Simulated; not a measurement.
# Ba4Si4, a composed functional: a self-consistent calculation at fixed positions

Program: an electronic-structure code (development build), plane waves with its own PAW datasets. The cell is strained, with displaced atoms. It was generated, and needn't be a real material.

## Input

Lengths are in Å, energies in eV and positions fractional. Keys for the starting density, mixing and convergence are left out.

```yaml
crystal:
  lattice:
    - [4.961329, -0.030631, -0.010501]
    - [2.517001, -6.065423, -0.000262]
    - [0.017254, 0.006909, -8.240487]
  atoms:
    - { symbol: Ba, position: [0.133174, 0.733275, 0.397215] }
    - { symbol: Ba, position: [0.150878, 0.706309, 0.881326] }
    - { symbol: Ba, position: [0.874638, 0.298174, 0.131905] }
    - { symbol: Ba, position: [0.822177, 0.273793, 0.624701] }
    - { symbol: Si, position: [0.436784, 0.139333, 0.376843] }
    - { symbol: Si, position: [0.437366, 0.131816, 0.899162] }
    - { symbol: Si, position: [0.535926, 0.860799, 0.126792] }
    - { symbol: Si, position: [0.540606, 0.908663, 0.62886] }
kpoints:
  mp_grid: { grid: [4, 3, 3], shift: [0.5, 0.0, 0.5] }
magnetization:
  spin_polarized: false
scf:
  occupations: { method: fermi_dirac, width: 0.0274 }
  lower_state_search: "off"
hamiltonian:
  pseudopotentials: { kind: paw }
  xc: { exchange: pbe, correlation: lyp }
basis:
  ecutwfc: 420
```

## Result

- Free energy: -26327.3941 eV per cell, -3290.9243 eV per atom (its zero depends on the PAW datasets)
- Energy extrapolated to zero smearing: -26327.3902 eV per cell
- Valence electrons: 56
- k-points at the start of the run: 18
- Spin: not polarised

Electrons near each atom are the smooth valence density's integral over a sphere (radii in Å: Ba 1.40, Si 1.40). The spheres may overlap, only waves up to 11 Å⁻¹ are summed, and the values aren't ionic charges.

| Atom | Electrons |
|---|---|
| Ba 1 | 7.42 |
| Ba 2 | 7.41 |
| Ba 3 | 7.43 |
| Ba 4 | 7.44 |
| Si 5 | 3.24 |
| Si 6 | 3.24 |
| Si 7 | 3.22 |
| Si 8 | 3.26 |

Long-wave Fourier components of the smooth valence density, as its integral over the cell times exp(-iG·r), in electrons:

| h k l | d, Å | Re | Im |
|---|---|---|---|
| 0 0 1 | 8.240 | -0.45 | 0.03 |
| 0 1 0 | 6.050 | 2.69 | -0.52 |
| 0 1 -1 | 4.881 | -1.26 | -0.18 |
| 0 1 1 | 4.873 | -1.76 | 0.36 |
| 1 1 0 | 4.610 | 6.97 | 0.35 |
| 1 0 0 | 4.571 | 5.26 | -0.38 |
| 0 0 2 | 4.120 | 2.02 | -0.33 |
| 1 1 1 | 4.029 | -3.81 | -0.29 |
| 1 1 -1 | 4.018 | 0.23 | -2.79 |
| 1 0 1 | 4.005 | -0.10 | -1.92 |
| 1 0 -1 | 3.989 | 0.33 | -0.02 |
| 0 1 -2 | 3.408 | 11.7 | 1.34 |
| 0 1 2 | 3.403 | -11.4 | 1.32 |
| 1 2 0 | 3.148 | -14.0 | 0.43 |

This state isn't known to be the ground state.
